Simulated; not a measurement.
# Cl2Ba2H2, PBE: a self-consistent calculation at fixed positions

Program: an electronic-structure code (development build), plane waves with its own PAW datasets. The cell is strained, with displaced atoms. It was generated, and needn't be a real material.

## Input

Lengths are in Å, energies in eV and positions fractional. Keys for the starting density, mixing and convergence are left out.

```yaml
crystal:
  lattice:
    - [4.2717, 0.026538, -0.028119]
    - [0.026538, 4.314682, 0.009579]
    - [-0.046318, 0.015778, 7.02195]
  atoms:
    - { symbol: Cl, position: [0.257347, 0.291289, 0.643962] }
    - { symbol: Cl, position: [0.793018, 0.730549, 0.345449] }
    - { symbol: Ba, position: [0.266164, 0.259851, 0.187613] }
    - { symbol: Ba, position: [0.746603, 0.703185, 0.785972] }
    - { symbol: H, position: [0.785329, 0.247957, 0.056621] }
    - { symbol: H, position: [0.294964, 0.792414, 0.986142] }
kpoints:
  mp_grid: { grid: [4, 4, 3], shift: [0.0, 0.5, 0.0] }
magnetization:
  spin_polarized: false
scf:
  occupations: { method: fermi_dirac }
  lower_state_search: "off"
hamiltonian:
  pseudopotentials: { kind: paw }
  xc: pbe
basis:
  ecutwfc: 420
```

## Result

- Free energy: -14098.6326 eV per cell, -2349.7721 eV per atom (its zero depends on the PAW datasets)
- Energy extrapolated to zero smearing: -14098.6326 eV per cell
- Valence electrons: 36
- k-points at the start of the run: 24
- Spin: not polarised

Electrons near each atom are the smooth valence density's integral over a sphere (radii in Å: Cl 1.28, Ba 1.40, H 0.66). The spheres may overlap, only waves up to 11 Å⁻¹ are summed, and the values aren't ionic charges.

| Atom | Electrons |
|---|---|
| Cl 1 | 6.26 |
| Cl 2 | 6.25 |
| Ba 3 | 7.42 |
| Ba 4 | 7.38 |
| H 5 | 0.68 |
| H 6 | 0.67 |

Long-wave Fourier components of the smooth valence density, as its integral over the cell times exp(-iG·r), in electrons:

| h k l | d, Å | Re | Im |
|---|---|---|---|
| 0 0 1 | 7.021 | -0.58 | -0.18 |
| 0 1 0 | 4.314 | -3.68 | -0.12 |
| 1 0 0 | 4.271 | 0.38 | -0.14 |
| 0 1 1 | 3.683 | -1.18 | -2.13 |
| 1 0 -1 | 3.671 | 0.55 | 0.44 |
| 0 1 -1 | 3.668 | 2.94 | 0.88 |
| 1 0 1 | 3.628 | -2.16 | -1.33 |
| 0 0 2 | 3.511 | -8.07 | -1.78 |
| 1 1 0 | 3.054 | -12.4 | 0.53 |
| 1 -1 0 | 3.017 | 12.0 | -1.49 |
| 1 1 -1 | 2.807 | 2.37 | -1.42 |
| 1 1 1 | 2.795 | 4.30 | -1.49 |
| 1 -1 -1 | 2.784 | -2.53 | -0.03 |
| 1 -1 1 | 2.759 | -4.08 | 0.48 |

This state isn't known to be the ground state.
